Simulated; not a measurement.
# F4Zn2, a composed functional: a self-consistent calculation at fixed positions

Program: an electronic-structure code (development build), plane waves with its own PAW datasets. The cell is a crystal's, with a point defect. It was generated, and needn't be a real material.

## Input

Lengths are in Å, energies in eV and positions fractional. Keys for the starting density, mixing and convergence are left out.

```yaml
crystal:
  lattice:
    - [4.706542, 0.093949, 0.068959]
    - [0.093949, 4.859043, 0.004655]
    - [0.045942, 0.003102, 2.989285]
  atoms:
    - { symbol: F, position: [0.036207, 0.980678, 0.94453] }
    - { symbol: Zn, position: [0.476755, 0.530432, 0.543991] }
    - { symbol: Zn, position: [0.310922, 0.34014, 0.019998] }
    - { symbol: F, position: [0.210163, 0.776857, 0.49334] }
    - { symbol: F, position: [0.670199, 0.713213, 0.033828] }
    - { symbol: F, position: [0.757842, 0.165585, 0.480394] }
kpoints:
  mp_grid: { grid: [3, 2, 4], shift: [0, 0, 0] }
magnetization:
  spin_polarized: false
scf:
  occupations: { method: fermi_dirac }
hamiltonian:
  pseudopotentials: { kind: paw }
  xc:
    exchange: pbe
    correlation: pbe
    exx: { coeff: 0.203, omega: 0.313 }
total_charge: 2
basis:
  ecutwfc: 420
```

## Result

The hybrid ran on the mesh above. Its free energy and density were then corrected to a 4×4×6 mesh, by adding the change that a PBE run showed between the two meshes.

- Free energy: -9866.8608 eV per cell, -1644.4768 eV per atom (its zero depends on the PAW datasets)
- Valence electrons: 50
- k-points at the start of the run: 14
- Spin: not polarised

Electrons near each atom are the smooth valence density's integral over a sphere (radii in Å: F 0.96, Zn 1.40). The spheres may overlap, only waves up to 11 Å⁻¹ are summed, and the values aren't ionic charges.

| Atom | Electrons |
|---|---|
| F 1 | 6.25 |
| Zn 2 | 12.77 |
| Zn 3 | 11.32 |
| F 4 | 6.52 |
| F 5 | 6.54 |
| F 6 | 6.36 |

Long-wave Fourier components of the smooth valence density, as its integral over the cell times exp(-iG·r), in electrons:

| h k l | d, Å | Re | Im |
|---|---|---|---|
| 0 1 0 | 4.856 | -6.23 | 1.27 |
| 1 0 0 | 4.702 | -8.75 | -6.09 |
| 1 1 0 | 3.446 | 15.7 | 5.55 |
| 1 -1 0 | 3.314 | 17.6 | 4.91 |
| 0 0 1 | 2.988 | -0.19 | 1.00 |
| 1 0 1 | 2.557 | 6.05 | -2.56 |
| 0 1 1 | 2.546 | 2.56 | -3.19 |
| 0 1 -1 | 2.544 | 3.80 | -3.11 |
| 1 0 -1 | 2.489 | 3.83 | -3.12 |
| 0 2 0 | 2.428 | -2.55 | 0.55 |
| 2 0 0 | 2.351 | -5.16 | -0.17 |
| 1 1 1 | 2.284 | -17.7 | 4.09 |
| 1 -1 1 | 2.242 | 16.4 | 0.26 |
| 1 1 -1 | 2.233 | -18.5 | -3.67 |

This state isn't known to be the ground state.
